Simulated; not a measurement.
# Yb4Sn2, a composed functional: a self-consistent calculation at fixed positions

Program: an electronic-structure code (development build), plane waves with its own PAW datasets. The cell is strained, with displaced atoms. It was generated, and needn't be a real material.

## Input

Lengths are in Å, energies in eV and positions fractional. Keys for the starting density, mixing and convergence are left out.

```yaml
crystal:
  lattice:
    - [2.752648, 4.597423, -0.092111]
    - [-2.80743, 4.629052, 0.053219]
    - [-0.191113, -0.029528, 7.087883]
  atoms:
    - { symbol: Yb, position: [0.987658, 0.010769, 0.010163] }
    - { symbol: Yb, position: [0.005043, 0.979331, 0.485224] }
    - { symbol: Yb, position: [0.348554, 0.336687, 0.785058] }
    - { symbol: Yb, position: [0.672794, 0.686659, 0.26369] }
    - { symbol: Sn, position: [0.370536, 0.27816, 0.25549] }
    - { symbol: Sn, position: [0.65569, 0.674551, 0.744719] }
kpoints:
  mp_grid: { grid: [4, 4, 3], shift: [0.0, 0.0, 0.5] }
magnetization:
  spin_polarized: false
scf:
  occupations: { method: fermi_dirac }
  lower_state_search: "off"
hamiltonian:
  pseudopotentials: { kind: paw }
  xc: { exchange: pbe, correlation: lda }
basis:
  ecutwfc: 420
```

## Result

- Free energy: -67672.5107 eV per cell, -11278.7518 eV per atom (its zero depends on the PAW datasets)
- Energy extrapolated to zero smearing: -67672.3925 eV per cell
- Valence electrons: 124
- k-points at the start of the run: 26
- Spin: not polarised

Electrons near each atom are the smooth valence density's integral over a sphere (radii in Å: Yb 1.40, Sn 1.40). The spheres may overlap, only waves up to 11 Å⁻¹ are summed, and the values aren't ionic charges.

| Atom | Electrons |
|---|---|
| Yb 1 | 22.05 |
| Yb 2 | 22.05 |
| Yb 3 | 22.08 |
| Yb 4 | 22.11 |
| Sn 5 | 12.40 |
| Sn 6 | 12.36 |

Long-wave Fourier components of the smooth valence density, as its integral over the cell times exp(-iG·r), in electrons:

| h k l | d, Å | Re | Im |
|---|---|---|---|
| 0 0 1 | 7.080 | 2.13 | -3.90 |
| 0 1 0 | 4.784 | 14.8 | 1.56 |
| 1 0 0 | 4.733 | 5.22 | 3.50 |
| 1 1 0 | 4.613 | 7.39 | 4.29 |
| 0 1 1 | 4.042 | 13.1 | -16.9 |
| 1 0 -1 | 4.029 | -17.1 | 0.82 |
| 0 1 -1 | 3.890 | -15.4 | -0.63 |
| 1 1 -1 | 3.881 | 14.1 | 0.54 |
| 1 1 1 | 3.849 | -14.2 | 6.16 |
| 1 0 1 | 3.847 | 14.6 | -6.27 |
| 0 0 2 | 3.540 | -17.3 | 11.8 |
| 1 0 -2 | 2.905 | 53.4 | 2.20 |
| 0 1 2 | 2.903 | 54.3 | -4.06 |
| 1 1 -2 | 2.821 | 60.3 | 4.70 |

This state isn't known to be the ground state.
